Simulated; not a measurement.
# BiNiO6Sr2, PBE: a self-consistent calculation at fixed positions

Program: an electronic-structure code (development build), plane waves with its own PAW datasets. The cell is a known structure type with other elements put in, then strained and with its atoms displaced. It was generated, and needn't be a real material.

## Input

Lengths are in Å, energies in eV and positions fractional. Keys for the starting density, mixing and convergence are left out.

```yaml
crystal:
  lattice:
    - [0.011241, 5.82512, -0.01031]
    - [5.819632, 0.011241, -0.029347]
    - [2.936388, 2.925541, -4.192261]
  atoms:
    - { symbol: Bi, position: [0.493781, 0.478832, 0.016609] }
    - { symbol: Ni, position: [0.008581, 0.983358, 0.003608] }
    - { symbol: O, position: [0.224671, 0.292752, 0.990997] }
    - { symbol: O, position: [0.2804, 0.765529, 0.007926] }
    - { symbol: O, position: [0.767088, 0.709248, 0.014508] }
    - { symbol: O, position: [0.70182, 0.211857, 0.024176] }
    - { symbol: O, position: [0.240451, 0.252291, 0.49563] }
    - { symbol: O, position: [0.768452, 0.730482, 0.520221] }
    - { symbol: Sr, position: [0.742595, 0.243911, 0.512885] }
    - { symbol: Sr, position: [0.235294, 0.757589, 0.509456] }
kpoints:
  mp_grid: { grid: [4, 4, 4], shift: [0.5, 0.0, 0.5] }
magnetization:
  spin_polarized: false
scf:
  occupations: { method: fermi_dirac }
  lower_state_search: "off"
hamiltonian:
  pseudopotentials: { kind: paw }
  xc: pbe
basis:
  ecutwfc: 420
```

## Result

- Free energy: -28729.4994 eV per cell, -2872.9499 eV per atom (its zero depends on the PAW datasets)
- Energy extrapolated to zero smearing: -28729.4356 eV per cell
- Valence electrons: 89
- k-points at the start of the run: 32
- Spin: not polarised

Electrons near each atom are the smooth valence density's integral over a sphere (radii in Å: Bi 1.40, Ni 1.38, O 0.95, Sr 1.40). The spheres may overlap, only waves up to 11 Å⁻¹ are summed, and the values aren't ionic charges.

| Atom | Electrons |
|---|---|
| Bi 1 | 13.53 |
| Ni 2 | 17.35 |
| O 3 | 5.65 |
| O 4 | 5.63 |
| O 5 | 5.62 |
| O 6 | 5.67 |
| O 7 | 5.66 |
| O 8 | 5.61 |
| Sr 9 | 7.96 |
| Sr 10 | 7.98 |

Long-wave Fourier components of the smooth valence density, as its integral over the cell times exp(-iG·r), in electrons:

| h k l | d, Å | Re | Im |
|---|---|---|---|
| 0 1 1 | 4.796 | 3.30 | 0.98 |
| 1 0 1 | 4.784 | 2.49 | -0.21 |
| 1 0 0 | 4.769 | 4.73 | -1.37 |
| 0 1 0 | 4.751 | 3.52 | 0.29 |
| 0 0 1 | 4.172 | 23.1 | -1.23 |
| 1 1 1 | 4.125 | 22.4 | 1.16 |
| 1 -1 0 | 4.109 | 22.0 | -4.64 |
| 1 1 2 | 2.947 | 20.7 | -0.74 |
| 1 -1 -1 | 2.934 | 20.3 | -0.48 |
| 1 -1 1 | 2.921 | 19.8 | -1.55 |
| 1 1 0 | 2.919 | 19.9 | 3.17 |
| 2 0 1 | 2.913 | 21.7 | -2.60 |
| 0 2 1 | 2.910 | 21.6 | 3.37 |
| 0 1 2 | 2.519 | 6.32 | 1.11 |

This state isn't known to be the ground state.
